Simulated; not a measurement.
# Pb3V9, a composed functional: a self-consistent calculation at fixed positions

Program: an electronic-structure code (development build), plane waves with its own PAW datasets. The cell is a slab in vacuum. It was generated, and needn't be a real material.

## Input

Lengths are in Å, energies in eV and positions fractional. Keys for the starting density, mixing and convergence are left out.

```yaml
crystal:
  lattice:
    - [5.175792, 0.0, 0.0]
    - [-0.080095, -5.444986, 0.0]
    - [0.0, 0.0, 29.85109432]
  atoms:
    - { symbol: Pb, position: [0.032922, 0.969142, 0.38132242] }
    - { symbol: Pb, position: [0.972053, 0.87768, 0.56465006] }
    - { symbol: Pb, position: [0.040575, 0.831352, 0.71525332] }
    - { symbol: V, position: [0.488502, 0.026252, 0.28630376] }
    - { symbol: V, position: [0.502035, 0.050434, 0.46459408] }
    - { symbol: V, position: [0.502409, 0.811424, 0.64664687] }
    - { symbol: V, position: [0.462379, 0.431187, 0.3777293] }
    - { symbol: V, position: [0.485907, 0.439041, 0.53989007] }
    - { symbol: V, position: [0.517087, 0.380178, 0.69500409] }
    - { symbol: V, position: [0.951373, 0.460472, 0.28474668] }
    - { symbol: V, position: [0.007157, 0.436541, 0.45110454] }
    - { symbol: V, position: [0.101094, 0.360106, 0.63095114] }
kpoints:
  mp_grid: { grid: [4, 4, 1], shift: [0.0, 0.0, 0.0] }
magnetization:
  spin_polarized: false
scf:
  occupations: { method: fermi_dirac }
  lower_state_search: "off"
hamiltonian:
  pseudopotentials: { kind: paw }
  xc: { exchange: slater, correlation: pbe }
efield:
  axis: 3
  dipole_correction: true
basis:
  ecutwfc: 420
```

## Result

- Free energy: -59996.4553 eV per cell, -4999.7046 eV per atom (its zero depends on the PAW datasets)
- Energy extrapolated to zero smearing: -59995.6142 eV per cell
- Valence electrons: 159
- k-points at the start of the run: 10
- Spin: not polarised

Electrons near each atom are the smooth valence density's integral over a sphere (radii in Å: Pb 1.40, V 1.40). The spheres may overlap, only waves up to 11 Å⁻¹ are summed, and the values aren't ionic charges.

| Atom | Electrons |
|---|---|
| Pb 1 | 11.82 |
| Pb 2 | 11.82 |
| Pb 3 | 11.85 |
| V 4 | 11.37 |
| V 5 | 11.39 |
| V 6 | 11.50 |
| V 7 | 11.37 |
| V 8 | 11.36 |
| V 9 | 11.54 |
| V 10 | 11.36 |
| V 11 | 11.39 |
| V 12 | 11.44 |

Long-wave Fourier components of the smooth valence density, as the integral over the cell of the density times exp(-iG·r), in electrons:

| h k l | d, Å | Re | Im |
|---|---|---|---|
| 0 0 1 | 29.851 | -99.4 | 3.82 |
| 0 0 2 | 14.925 | -5.48 | -4.74 |
| 0 0 3 | 9.950 | 40.8 | -1.29 |
| 0 0 4 | 7.463 | -3.97 | 11.5 |
| 0 0 5 | 5.970 | -19.9 | -13.6 |
| 0 1 0 | 5.445 | -6.07 | -7.16 |
| 0 1 1 | 5.357 | -10.0 | 3.81 |
| 0 1 -1 | 5.357 | 19.6 | 10.5 |
| 1 0 0 | 5.175 | -2.52 | -9.70 |
| 0 1 2 | 5.115 | 11.4 | -1.18 |
| 0 1 -2 | 5.115 | -13.8 | -10.7 |
| 1 0 1 | 5.099 | 7.47 | 6.18 |
| 1 0 -1 | 5.099 | -2.07 | 7.82 |
| 0 0 6 | 4.975 | -3.40 | 0.77 |

This state isn't known to be the ground state.
